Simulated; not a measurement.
# GaNb4S8, r2SCAN: a self-consistent calculation at fixed positions

Program: an electronic-structure code (development build), plane waves with its own PAW datasets. The cell is a slab in vacuum. It was generated, and needn't be a real material.

## Input

Lengths are in Å, energies in eV and positions fractional. Keys for the starting density, mixing and convergence are left out.

```yaml
crystal:
  lattice:
    - [7.077885, 0.0, 0.0]
    - [-0.004626, -7.073828, 0.0]
    - [0.0, 0.0, 17.715268]
  atoms:
    - { symbol: Ga, position: [0.266109, 0.774436, 0.134082] }
    - { symbol: Nb, position: [0.955544, 0.241937, 0.18648] }
    - { symbol: Nb, position: [0.505264, 0.248373, 0.199832] }
    - { symbol: Nb, position: [0.774916, 0.046697, 0.079637] }
    - { symbol: Nb, position: [0.742655, 0.475502, 0.072549] }
    - { symbol: S, position: [0.466184, 0.236581, 0.059915] }
    - { symbol: S, position: [0.008779, 0.235476, 0.061492] }
    - { symbol: S, position: [0.746992, 0.514652, 0.210426] }
    - { symbol: S, position: [0.751115, 0.018187, 0.20736] }
    - { symbol: S, position: [0.006266, 0.720507, 0.05823] }
    - { symbol: S, position: [0.494449, 0.789472, 0.05199] }
    - { symbol: S, position: [0.232407, 0.046559, 0.213043] }
    - { symbol: S, position: [0.249258, 0.494207, 0.230944] }
kpoints:
  mp_grid: { grid: [3, 3, 1], shift: [0.0, 0.0, 0.0] }
magnetization:
  spin_polarized: false
scf:
  occupations: { method: cold, width: 0.106 }
  lower_state_search: "off"
hamiltonian:
  pseudopotentials: { kind: paw }
  xc: r2scan
basis:
  ecutwfc: 500
```

## Result

- Free energy: -29300.5625 eV per cell, -2253.8894 eV per atom (its zero depends on the PAW datasets)
- Energy extrapolated to zero smearing: -29300.5556 eV per cell
- Valence electrons: 113
- k-points at the start of the run: 5
- Spin: not polarised

Electrons near each atom are the smooth valence density's integral over a sphere (radii in Å: Ga 1.40, Nb 1.40, S 1.32). The spheres may overlap, only waves up to 11 Å⁻¹ are summed, and the values aren't ionic charges.

| Atom | Electrons |
|---|---|
| Ga 1 | 12.11 |
| Nb 2 | 11.82 |
| Nb 3 | 11.29 |
| Nb 4 | 11.67 |
| Nb 5 | 11.17 |
| S 6 | 5.33 |
| S 7 | 5.82 |
| S 8 | 5.41 |
| S 9 | 5.83 |
| S 10 | 5.34 |
| S 11 | 5.37 |
| S 12 | 5.49 |
| S 13 | 5.24 |

Long-wave Fourier components of the smooth valence density, as the integral over the cell of the density times exp(-iG·r), in electrons:

| h k l | d, Å | Re | Im |
|---|---|---|---|
| 0 0 1 | 17.715 | 66.9 | -76.2 |
| 0 0 2 | 8.858 | -8.97 | -70.8 |
| 1 0 0 | 7.078 | 0.30 | 12.0 |
| 0 1 0 | 7.074 | 3.07 | -17.5 |
| 1 0 1 | 6.573 | 4.86 | 12.2 |
| 1 0 -1 | 6.573 | -2.69 | 11.9 |
| 0 1 1 | 6.569 | -13.5 | -6.97 |
| 0 1 -1 | 6.569 | 19.0 | -2.62 |
| 0 0 3 | 5.905 | -28.0 | -19.8 |
| 1 0 2 | 5.529 | 9.94 | 8.52 |
| 1 0 -2 | 5.529 | -7.16 | 11.6 |
| 0 1 2 | 5.527 | -7.77 | 9.22 |
| 0 1 -2 | 5.527 | 7.88 | 17.6 |
| 1 -1 0 | 5.005 | -15.4 | -0.31 |

This state isn't known to be the ground state.
